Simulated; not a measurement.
# Cu2O4H4, a composed functional: a self-consistent calculation at fixed positions

Program: an electronic-structure code (development build), plane waves with its own PAW datasets. The cell is disordered. It was generated, and needn't be a real material.

## Input

Lengths are in Å, energies in eV and positions fractional. Keys for the starting density, mixing and convergence are left out.

```yaml
crystal:
  lattice:
    - [3.87459, -0.293782, -0.521892]
    - [0.239028, 4.21359, -0.373267]
    - [0.125719, -0.385493, 5.272413]
  atoms:
    - { symbol: Cu, position: [0.219897, 0.425158, 0.271889] }
    - { symbol: Cu, position: [0.305342, 0.1414, 0.740675] }
    - { symbol: O, position: [0.954962, 0.90524, 0.164659] }
    - { symbol: O, position: [0.570955, 0.907814, 0.364702] }
    - { symbol: O, position: [0.648254, 0.564639, 0.008813] }
    - { symbol: O, position: [0.005234, 0.664048, 0.808549] }
    - { symbol: H, position: [0.320357, 0.815201, 0.038782] }
    - { symbol: H, position: [0.575838, 0.060036, 0.097657] }
    - { symbol: H, position: [0.832374, 0.034422, 0.889316] }
    - { symbol: H, position: [0.965032, 0.82486, 0.468915] }
kpoints:
  mp_grid: { grid: [5, 4, 4], shift: [0.0, 0.5, 0.0] }
magnetization:
  spin_polarized: false
scf:
  occupations: { method: cold, width: 0.023 }
  lower_state_search: "off"
hamiltonian:
  pseudopotentials: { kind: paw }
  xc: { exchange: b88, correlation: lyp }
basis:
  ecutwfc: 420
```

## Result

- Free energy: -15589.3824 eV per cell, -1558.9382 eV per atom (its zero depends on the PAW datasets)
- Energy extrapolated to zero smearing: -15589.3823 eV per cell
- Valence electrons: 66
- k-points at the start of the run: 40
- Spin: not polarised

Electrons near each atom are the smooth valence density's integral over a sphere (radii in Å: Cu 1.40, O 0.95, H 0.66). The spheres may overlap, only waves up to 11 Å⁻¹ are summed, and the values aren't ionic charges.

| Atom | Electrons |
|---|---|
| Cu 1 | 18.00 |
| Cu 2 | 18.06 |
| O 3 | 5.42 |
| O 4 | 5.38 |
| O 5 | 5.35 |
| O 6 | 5.35 |
| H 7 | 0.47 |
| H 8 | 0.50 |
| H 9 | 0.47 |
| H 10 | 0.46 |

Long-wave Fourier components of the smooth valence density, as its integral over the cell times exp(-iG·r), in electrons:

| h k l | d, Å | Re | Im |
|---|---|---|---|
| 0 0 1 | 5.191 | 4.38 | -4.06 |
| 0 1 0 | 4.182 | -1.14 | -7.15 |
| 1 0 0 | 3.898 | -0.16 | -22.9 |
| 0 1 -1 | 3.547 | -9.37 | -10.7 |
| 1 0 -1 | 3.290 | 0.65 | 9.46 |
| 0 1 1 | 3.028 | 1.99 | 18.2 |
| 1 0 1 | 2.969 | 4.56 | 1.80 |
| 1 -1 0 | 2.886 | 13.8 | -1.72 |
| 1 1 0 | 2.818 | -24.0 | 9.58 |
| 1 1 -1 | 2.694 | -7.69 | 3.20 |
| 0 0 2 | 2.596 | -26.8 | 4.72 |
| 1 -1 1 | 2.558 | 32.1 | -6.36 |
| 1 -1 -1 | 2.489 | -24.1 | -5.94 |
| 0 1 -2 | 2.384 | 1.57 | 18.5 |

This state isn't known to be the ground state.
